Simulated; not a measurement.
# Na2SC2, LC-ωPBE: a self-consistent calculation at fixed positions

Program: an electronic-structure code (development build), plane waves with its own PAW datasets. The cell is a known structure type with other elements put in, at an estimated volume. It was generated, and needn't be a real material.

## Input

Lengths are in Å, energies in eV and positions fractional. Keys for the starting density, mixing and convergence are left out.

```yaml
crystal:
  lattice:
    - [-2.844184, 2.844184, 2.844813]
    - [2.844184, -2.844184, 2.844813]
    - [2.844184, 2.844184, -2.844813]
  atoms:
    - { symbol: Na, position: [0.75, 0.25, 0.5] }
    - { symbol: Na, position: [0.25, 0.75, 0.5] }
    - { symbol: S, position: [0.5, 0.5, 0.0] }
    - { symbol: C, position: [0.89724, 0.89724, 0.0] }
    - { symbol: C, position: [0.10276, 0.10276, 0.0] }
kpoints:
  mp_grid: { grid: [3, 3, 3], shift: [0, 0, 0] }
magnetization:
  spin_polarized: false
scf:
  occupations: { method: fermi_dirac }
hamiltonian:
  pseudopotentials: { kind: paw }
  xc: lc_wpbe
basis:
  ecutwfc: 420
```

## Result

The hybrid ran on the mesh above. Its free energy and density were then corrected to a 5×5×5 mesh, by adding the change that a PBE run showed between the two meshes.

- Free energy: -4379.4663 eV per cell, -875.8933 eV per atom (its zero depends on the PAW datasets)
- Valence electrons: 32
- k-points at the start of the run: 6
- Spin: not polarised

Electrons near each atom are the smooth valence density's integral over a sphere (radii in Å: Na 1.40, S 1.32, C 1.06). The spheres may overlap, only waves up to 11 Å⁻¹ are summed, and the values aren't ionic charges.

| Atom | Electrons |
|---|---|
| Na 1 | 8.14 |
| Na 2 | 8.14 |
| S 3 | 5.12 |
| C 4 | 4.40 |
| C 5 | 4.40 |

Long-wave Fourier components of the smooth valence density, as its integral over the cell times exp(-iG·r), in electrons:

| h k l | d, Å | Re | Im |
|---|---|---|---|
| 0 1 0 | 4.023 | 0.99 | 0.00 |
| 0 1 -1 | 4.023 | 0.99 | 0.00 |
| 1 0 0 | 4.023 | 0.99 | 0.00 |
| 1 0 -1 | 4.023 | 0.99 | 0.00 |
| 0 0 1 | 4.022 | -4.69 | 0.00 |
| 1 -1 0 | 4.022 | -4.69 | 0.00 |
| 1 1 -1 | 2.845 | -9.07 | 0.00 |
| 1 -1 1 | 2.844 | 19.5 | 0.00 |
| 1 -1 -1 | 2.844 | 19.5 | 0.00 |
| 0 2 -1 | 2.323 | 14.3 | 0.00 |
| 1 1 0 | 2.323 | 14.3 | 0.00 |
| 1 1 -2 | 2.323 | 14.3 | 0.00 |
| 2 0 -1 | 2.323 | 14.3 | 0.00 |
| 0 1 1 | 2.322 | 1.38 | 0.00 |

This state isn't known to be the ground state.
